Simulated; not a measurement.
# Si4Pt4LaNd, PBE: a self-consistent calculation at fixed positions

Program: an electronic-structure code (development build), plane waves with its own PAW datasets. The cell is a crystal's, with a point defect. It was generated, and needn't be a real material.

## Input

Lengths are in Å, energies in eV and positions fractional. Keys for the starting density, mixing and convergence are left out.

```yaml
crystal:
  lattice:
    - [-2.238822, 2.182649, 4.747197]
    - [4.398549, -0.06347, -0.006815]
    - [2.111881, 6.281708, -4.686434]
  atoms:
    - { symbol: Si, position: [0.090747, 0.382071, 0.325256] }
    - { symbol: Si, position: [0.538815, 0.369831, 0.768537] }
    - { symbol: Si, position: [0.456545, 0.637097, 0.179749] }
    - { symbol: Si, position: [0.974537, 0.634182, 0.699761] }
    - { symbol: Pt, position: [0.171928, 0.289636, 0.603442] }
    - { symbol: Pt, position: [0.603271, 0.199625, 0.14891] }
    - { symbol: Pt, position: [0.392994, 0.731775, 0.851517] }
    - { symbol: Pt, position: [0.881322, 0.67391, 0.364174] }
    - { symbol: La, position: [0.015002, 0.998373, 0.991002] }
    - { symbol: Nd, position: [0.507954, 0.985643, 0.488258] }
kpoints:
  mp_grid: { grid: [4, 5, 3], shift: [0.5, 0.5, 0.5] }
magnetization:
  spin_polarized: false
scf:
  occupations: { method: fermi_dirac }
  lower_state_search: "off"
hamiltonian:
  pseudopotentials: { kind: paw }
  xc: pbe
basis:
  ecutwfc: 420
```

## Result

- Free energy: -66222.1227 eV per cell, -6622.2123 eV per atom (its zero depends on the PAW datasets)
- Energy extrapolated to zero smearing: -66221.8017 eV per cell
- Valence electrons: 113
- k-points at the start of the run: 30
- Spin: not polarised

Electrons near each atom are the smooth valence density's integral over a sphere (radii in Å: Si 1.40, Pt 1.40, La 1.40, Nd 1.40). The spheres may overlap, only waves up to 11 Å⁻¹ are summed, and the values aren't ionic charges.

| Atom | Electrons |
|---|---|
| Si 1 | 4.31 |
| Si 2 | 4.23 |
| Si 3 | 4.00 |
| Si 4 | 3.75 |
| Pt 5 | 17.62 |
| Pt 6 | 17.26 |
| Pt 7 | 17.34 |
| Pt 8 | 17.32 |
| La 9 | 8.24 |
| Nd 10 | 11.63 |

Long-wave Fourier components of the smooth valence density, as its integral over the cell times exp(-iG·r), in electrons:

| h k l | d, Å | Re | Im |
|---|---|---|---|
| 0 0 1 | 7.682 | -8.12 | -2.39 |
| 1 0 0 | 5.091 | -8.88 | -4.59 |
| 1 0 -1 | 4.728 | -38.9 | 5.00 |
| 1 -1 -1 | 3.991 | 18.5 | -5.23 |
| 0 1 0 | 3.983 | 2.52 | 0.56 |
| 1 0 1 | 3.883 | 13.1 | 0.21 |
| 1 -1 0 | 3.873 | -7.14 | 0.73 |
| 0 0 2 | 3.841 | 2.52 | 1.69 |
| 0 1 1 | 3.781 | 1.84 | 0.35 |
| 1 0 -2 | 3.435 | 7.54 | -7.84 |
| 0 1 -1 | 3.333 | 8.50 | 4.53 |
| 1 -1 -2 | 3.283 | 1.55 | 6.55 |
| 1 -1 1 | 3.094 | -27.5 | 7.73 |
| 0 1 2 | 3.005 | -26.3 | -8.97 |

This state isn't known to be the ground state.
